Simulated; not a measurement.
# Sc8Pt4C, PBE: a self-consistent calculation at fixed positions

Program: an electronic-structure code (development build), plane waves with its own PAW datasets. The cell is a crystal's, with a point defect. It was generated, and needn't be a real material.

## Input

Lengths are in Å, energies in eV and positions fractional. Keys for the starting density, mixing and convergence are left out.

```yaml
crystal:
  lattice:
    - [6.885854, 0.026979, 0.014567]
    - [0.01838, 4.680614, -0.033646]
    - [0.018133, -0.061478, 8.526229]
  atoms:
    - { symbol: Sc, position: [0.99577, 0.269798, 0.699907] }
    - { symbol: Sc, position: [0.516684, 0.749923, 0.165849] }
    - { symbol: Sc, position: [0.50204, 0.28659, 0.821119] }
    - { symbol: Sc, position: [0.991886, 0.765558, 0.316123] }
    - { symbol: Sc, position: [0.820503, 0.274118, 0.080028] }
    - { symbol: Sc, position: [0.637227, 0.753756, 0.569815] }
    - { symbol: Sc, position: [0.370531, 0.189598, 0.416676] }
    - { symbol: Sc, position: [0.110245, 0.73697, 0.926283] }
    - { symbol: Pt, position: [0.261483, 0.235156, 0.082656] }
    - { symbol: Pt, position: [0.248533, 0.791525, 0.615207] }
    - { symbol: Pt, position: [0.762463, 0.257685, 0.388604] }
    - { symbol: Pt, position: [0.757027, 0.761279, 0.89496] }
    - { symbol: C, position: [0.064769, 0.219827, 0.284635] }
kpoints:
  mp_grid: { grid: [3, 4, 2], shift: [0.5, 0.5, 0.5] }
magnetization:
  spin_polarized: false
scf:
  occupations: { method: fermi_dirac }
  lower_state_search: "off"
hamiltonian:
  pseudopotentials: { kind: paw }
  xc: pbe
basis:
  ecutwfc: 420
```

## Result

- Free energy: -67438.2135 eV per cell, -5187.5549 eV per atom (its zero depends on the PAW datasets)
- Energy extrapolated to zero smearing: -67437.9890 eV per cell
- Valence electrons: 164
- k-points at the start of the run: 12
- Spin: not polarised

Electrons near each atom are the smooth valence density's integral over a sphere (radii in Å: Sc 1.40, Pt 1.40, C 1.06). The spheres may overlap, only waves up to 11 Å⁻¹ are summed, and the values aren't ionic charges.

| Atom | Electrons |
|---|---|
| Sc 1 | 9.33 |
| Sc 2 | 9.39 |
| Sc 3 | 9.39 |
| Sc 4 | 9.54 |
| Sc 5 | 9.62 |
| Sc 6 | 9.52 |
| Sc 7 | 9.58 |
| Sc 8 | 9.68 |
| Pt 9 | 16.97 |
| Pt 10 | 16.93 |
| Pt 11 | 17.02 |
| Pt 12 | 17.04 |
| C 13 | 3.64 |

Long-wave Fourier components of the smooth valence density, as its integral over the cell times exp(-iG·r), in electrons:

| h k l | d, Å | Re | Im |
|---|---|---|---|
| 0 0 1 | 8.525 | 3.85 | -1.76 |
| 1 0 0 | 6.886 | 3.01 | 3.31 |
| 1 0 1 | 5.368 | 6.24 | -0.33 |
| 1 0 -1 | 5.345 | 0.36 | 1.72 |
| 0 1 0 | 4.680 | 5.35 | -2.75 |
| 0 0 2 | 4.263 | 9.32 | 3.79 |
| 0 1 -1 | 4.128 | 16.1 | 1.59 |
| 0 1 1 | 4.078 | -27.0 | -2.75 |
| 1 1 0 | 3.885 | -2.78 | -6.77 |
| 1 -1 0 | 3.857 | 0.69 | -7.61 |
| 1 0 2 | 3.631 | -34.8 | 5.31 |
| 1 0 -2 | 3.617 | 23.3 | -7.13 |
| 1 1 -1 | 3.548 | -16.0 | 6.94 |
| 1 -1 1 | 3.533 | 22.3 | 0.54 |

This state isn't known to be the ground state.
